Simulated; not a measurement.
# OH2, PBE: a self-consistent calculation at fixed positions

Program: an electronic-structure code (development build), plane waves with its own PAW datasets. The system is an isolated atom, molecule or cluster in a periodic box.

## Input

Lengths are in Å, energies in eV and positions fractional. Keys for the starting density, mixing and convergence are left out.

```yaml
crystal:
  lattice:
    - [9.360109, 0.0, 0.0]
    - [0.0, 10.287118, 0.0]
    - [0.0, 0.0, 9.518422]
  atoms:
    - { symbol: O, position: [0.472874279, 0.519962659, 0.465009268] }
    - { symbol: H, position: [0.510114554, 0.430261887, 0.47760802] }
    - { symbol: H, position: [0.527125721, 0.569738113, 0.534990732] }
kpoints:
  mp_grid: { grid: [1, 1, 1], shift: [0.0, 0.0, 0.0] }
magnetization:
  spin_polarized: false
scf:
  occupations: { method: fermi_dirac, width: 0.0612 }
  lower_state_search: "off"
hamiltonian:
  pseudopotentials: { kind: paw }
  xc: pbe
basis:
  ecutwfc: 420
```

## Result

- Free energy: -599.2078 eV per cell, -199.7359 eV per atom (its zero depends on the PAW datasets)
- Energy extrapolated to zero smearing: -599.2078 eV per cell
- Valence electrons: 8
- k-points at the start of the run: 1
- Spin: not polarised

Electrons near each atom are the smooth valence density's integral over a sphere (radii in Å: O 0.95, H 0.66). The spheres may overlap, only waves up to 11 Å⁻¹ are summed, and the values aren't ionic charges.

| Atom | Electrons |
|---|---|
| O 1 | 5.91 |
| H 2 | 0.99 |
| H 3 | 1.02 |

Long-wave Fourier components of the smooth valence density, as its integral over the cell times exp(-iG·r), in electrons:

| h k l | d, Å | Re | Im |
|---|---|---|---|
| 0 1 0 | 10.287 | -7.58 | 0.80 |
| 0 0 1 | 9.518 | -7.50 | -1.33 |
| 1 0 0 | 9.360 | -7.56 | -0.92 |
| 0 1 1 | 6.987 | 7.21 | 0.54 |
| 0 1 -1 | 6.987 | 7.01 | -2.03 |
| 1 1 0 | 6.923 | 7.26 | 0.14 |
| 1 -1 0 | 6.923 | 7.06 | 1.65 |
| 1 0 1 | 6.674 | 6.88 | 2.13 |
| 1 0 -1 | 6.674 | 7.31 | -0.40 |
| 1 1 1 | 5.599 | -6.70 | -1.39 |
| 1 1 -1 | 5.599 | -6.94 | 1.11 |
| 1 -1 1 | 5.599 | -6.34 | -2.72 |
| 1 -1 -1 | 5.599 | -6.93 | -0.36 |
| 0 2 0 | 5.144 | 6.46 | -1.44 |

This state isn't known to be the ground state.
